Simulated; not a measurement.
# O6Na4K2Si2, r2SCAN: a self-consistent calculation at fixed positions

Program: an electronic-structure code (development build), plane waves with its own PAW datasets. The cell is a known structure type with other elements put in, at an estimated volume. It was generated, and needn't be a real material.

## Input

Lengths are in Å, energies in eV and positions fractional. Keys for the starting density, mixing and convergence are left out.

```yaml
crystal:
  lattice:
    - [6.186794, 0.0, 0.0]
    - [0.0, 5.739099, 0.0]
    - [0.0, 0.0, 5.704267]
  atoms:
    - { symbol: O, position: [0.25, 0.75, 0.0428] }
    - { symbol: O, position: [0.75, 0.25, 0.9572] }
    - { symbol: Na, position: [0.48, 0.75, 0.371] }
    - { symbol: Na, position: [0.02, 0.75, 0.371] }
    - { symbol: Na, position: [0.98, 0.25, 0.629] }
    - { symbol: Na, position: [0.52, 0.25, 0.629] }
    - { symbol: O, position: [0.25, 0.9623, 0.652] }
    - { symbol: O, position: [0.25, 0.5377, 0.652] }
    - { symbol: O, position: [0.75, 0.0377, 0.348] }
    - { symbol: O, position: [0.75, 0.4623, 0.348] }
    - { symbol: K, position: [0.75, 0.75, 0.9177] }
    - { symbol: K, position: [0.25, 0.25, 0.0823] }
    - { symbol: Si, position: [0.25, 0.75, 0.7948] }
    - { symbol: Si, position: [0.75, 0.25, 0.2052] }
kpoints:
  mp_grid: { grid: [3, 3, 3], shift: [0.5, 0.0, 0.5] }
magnetization:
  spin_polarized: false
scf:
  occupations: { method: fermi_dirac, width: 0.1274 }
  lower_state_search: "off"
hamiltonian:
  pseudopotentials: { kind: paw }
  xc: r2scan
basis:
  ecutwfc: 500
```

## Result

- Free energy: -13735.7133 eV per cell, -981.1224 eV per atom (its zero depends on the PAW datasets)
- Energy extrapolated to zero smearing: -13735.6455 eV per cell
- Valence electrons: 98
- k-points at the start of the run: 8
- Spin: not polarised

Electrons near each atom are the smooth valence density's integral over a sphere (radii in Å: O 0.95, Na 1.40, K 1.40, Si 1.40). The spheres may overlap, only waves up to 11 Å⁻¹ are summed, and the values aren't ionic charges.

| Atom | Electrons |
|---|---|
| O 1 | 5.99 |
| O 2 | 5.99 |
| Na 3 | 8.44 |
| Na 4 | 8.44 |
| Na 5 | 8.44 |
| Na 6 | 8.44 |
| O 7 | 5.95 |
| O 8 | 5.95 |
| O 9 | 5.95 |
| O 10 | 5.95 |
| K 11 | 7.89 |
| K 12 | 7.89 |
| Si 13 | 9.17 |
| Si 14 | 9.17 |

Long-wave Fourier components of the smooth valence density, as its integral over the cell times exp(-iG·r), in electrons:

| h k l | d, Å | Re | Im |
|---|---|---|---|
| 0 0 1 | 5.704 | -10.1 | 0.00 |
| 1 1 0 | 4.207 | 10.5 | 0.00 |
| 1 -1 0 | 4.207 | -10.5 | 0.00 |
| 1 0 1 | 4.194 | 9.31 | 0.00 |
| 1 0 -1 | 4.194 | -9.31 | 0.00 |
| 0 1 1 | 4.046 | 10.5 | 0.00 |
| 0 1 -1 | 4.046 | -10.5 | 0.00 |
| 1 1 1 | 3.386 | -4.52 | 0.00 |
| 1 1 -1 | 3.386 | -4.52 | 0.00 |
| 1 -1 1 | 3.386 | 4.52 | 0.00 |
| 1 -1 -1 | 3.386 | 4.52 | 0.00 |
| 2 0 0 | 3.093 | -14.4 | 0.00 |
| 0 2 0 | 2.869 | -30.6 | 0.00 |
| 0 0 2 | 2.852 | 3.98 | 0.00 |

This state isn't known to be the ground state.
